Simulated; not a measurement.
# S6Ge6, PBE: a self-consistent calculation at fixed positions

Program: an electronic-structure code (development build), plane waves with its own PAW datasets. The cell is a known structure type with other elements put in, then strained and with its atoms displaced. It was generated, and needn't be a real material.

## Input

Lengths are in Å, energies in eV and positions fractional. Keys for the starting density, mixing and convergence are left out.

```yaml
crystal:
  lattice:
    - [0.042021, 3.703749, 0.035638]
    - [7.967678, -1.762185, 0.011358]
    - [-2.428129, -0.115405, -9.344787]
  atoms:
    - { symbol: S, position: [0.457909, 0.914336, 0.173232] }
    - { symbol: S, position: [0.538844, 0.084391, 0.816549] }
    - { symbol: S, position: [0.151932, 0.315964, 0.545958] }
    - { symbol: S, position: [0.830338, 0.685706, 0.446619] }
    - { symbol: Ge, position: [0.754997, 0.51517, 0.194674] }
    - { symbol: Ge, position: [0.237785, 0.473447, 0.805661] }
    - { symbol: Ge, position: [0.445502, 0.875371, 0.421662] }
    - { symbol: Ge, position: [0.534304, 0.123185, 0.575813] }
    - { symbol: S, position: [0.158812, 0.317478, 0.1838] }
    - { symbol: S, position: [0.840558, 0.684067, 0.818578] }
    - { symbol: Ge, position: [0.857062, 0.718529, 0.078703] }
    - { symbol: Ge, position: [0.133335, 0.273812, 0.91886] }
kpoints:
  mp_grid: { grid: [5, 3, 2], shift: [0.0, 0.0, 0.5] }
magnetization:
  spin_polarized: false
scf:
  occupations: { method: fermi_dirac }
  lower_state_search: "off"
hamiltonian:
  pseudopotentials: { kind: paw }
  xc: pbe
basis:
  ecutwfc: 420
```

## Result

- Free energy: -31178.5834 eV per cell, -2598.2153 eV per atom (its zero depends on the PAW datasets)
- Energy extrapolated to zero smearing: -31178.4429 eV per cell
- Valence electrons: 120
- k-points at the start of the run: 15
- Spin: not polarised

Electrons near each atom are the smooth valence density's integral over a sphere (radii in Å: S 1.32, Ge 1.40). The spheres may overlap, only waves up to 11 Å⁻¹ are summed, and the values aren't ionic charges.

| Atom | Electrons |
|---|---|
| S 1 | 5.24 |
| S 2 | 5.27 |
| S 3 | 5.21 |
| S 4 | 5.25 |
| Ge 5 | 13.10 |
| Ge 6 | 13.08 |
| Ge 7 | 13.14 |
| Ge 8 | 13.13 |
| S 9 | 5.26 |
| S 10 | 5.23 |
| Ge 11 | 13.07 |
| Ge 12 | 13.13 |

Long-wave Fourier components of the smooth valence density, as its integral over the cell times exp(-iG·r), in electrons:

| h k l | d, Å | Re | Im |
|---|---|---|---|
| 0 0 1 | 9.335 | 7.69 | -0.13 |
| 0 1 0 | 7.724 | -11.1 | -0.88 |
| 0 1 -1 | 6.872 | -45.1 | -0.60 |
| 0 1 1 | 5.322 | -0.26 | 0.47 |
| 0 0 2 | 4.667 | 3.83 | 0.52 |
| 0 1 -2 | 4.539 | 18.7 | 0.59 |
| 0 2 -1 | 3.941 | -17.1 | 0.23 |
| 0 2 0 | 3.862 | -5.49 | 0.68 |
| 1 0 0 | 3.615 | -4.77 | -0.73 |
| 0 1 2 | 3.608 | 20.2 | 0.87 |
| 1 -1 0 | 3.587 | -2.31 | -0.80 |
| 1 0 -1 | 3.463 | 5.53 | 0.69 |
| 0 2 -2 | 3.436 | -12.0 | -0.41 |
| 1 -1 1 | 3.395 | 5.90 | 1.23 |

This state isn't known to be the ground state.
